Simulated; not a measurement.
# Te4Sn4, PBE: a self-consistent calculation at fixed positions

Program: an electronic-structure code (development build), plane waves with its own PAW datasets. The cell is strained, with displaced atoms. It was generated, and needn't be a real material.

## Input

Lengths are in Å, energies in eV and positions fractional. Keys for the starting density, mixing and convergence are left out.

```yaml
crystal:
  lattice:
    - [-3.241513, 6.458501, 3.219459]
    - [3.176372, -3.209917, 6.335109]
    - [3.253659, 3.2457, -0.020752]
  atoms:
    - { symbol: Te, position: [0.26165, 0.372466, 0.887473] }
    - { symbol: Te, position: [0.247608, 0.870542, 0.362109] }
    - { symbol: Te, position: [0.745176, 0.12229, 0.620034] }
    - { symbol: Te, position: [0.749792, 0.613927, 0.128018] }
    - { symbol: Sn, position: [0.000786, 0.998398, 0.006613] }
    - { symbol: Sn, position: [0.007565, 0.500135, 0.49144] }
    - { symbol: Sn, position: [0.506274, 0.75283, 0.751019] }
    - { symbol: Sn, position: [0.501441, 0.242717, 0.248384] }
kpoints:
  mp_grid: { grid: [3, 3, 4], shift: [0.5, 0.0, 0.0] }
magnetization:
  spin_polarized: false
scf:
  occupations: { method: fermi_dirac, width: 0.0396 }
  lower_state_search: "off"
hamiltonian:
  pseudopotentials: { kind: paw }
  xc: pbe
basis:
  ecutwfc: 420
```

## Result

- Free energy: -52018.9000 eV per cell, -6502.3625 eV per atom (its zero depends on the PAW datasets)
- Energy extrapolated to zero smearing: -52018.8988 eV per cell
- Valence electrons: 120
- k-points at the start of the run: 19
- Spin: not polarised

Electrons near each atom are the smooth valence density's integral over a sphere (radii in Å: Te 1.40, Sn 1.40). The spheres may overlap, only waves up to 11 Å⁻¹ are summed, and the values aren't ionic charges.

| Atom | Electrons |
|---|---|
| Te 1 | 14.07 |
| Te 2 | 14.08 |
| Te 3 | 14.08 |
| Te 4 | 14.07 |
| Sn 5 | 11.99 |
| Sn 6 | 12.00 |
| Sn 7 | 12.00 |
| Sn 8 | 12.02 |

Long-wave Fourier components of the smooth valence density, as its integral over the cell times exp(-iG·r), in electrons:

| h k l | d, Å | Re | Im |
|---|---|---|---|
| 0 1 0 | 7.655 | 0.14 | -0.30 |
| 1 0 0 | 7.462 | -1.31 | -0.02 |
| 1 -1 0 | 5.895 | -0.48 | -1.15 |
| 1 1 0 | 4.922 | 0.12 | 1.31 |
| 0 0 1 | 4.401 | 1.12 | -2.79 |
| 1 0 1 | 4.383 | -1.98 | -3.26 |
| 1 -1 1 | 3.905 | 0.63 | 0.09 |
| 0 1 1 | 3.893 | -0.60 | -0.04 |
| 0 2 0 | 3.828 | 0.99 | -0.27 |
| 0 1 -1 | 3.742 | -6.27 | -1.08 |
| 2 0 0 | 3.731 | -6.28 | -1.33 |
| 1 1 1 | 3.710 | -6.09 | -1.77 |
| 1 -2 0 | 3.683 | -6.16 | 1.50 |
| 2 -1 0 | 3.618 | -0.45 | -1.32 |

This state isn't known to be the ground state.
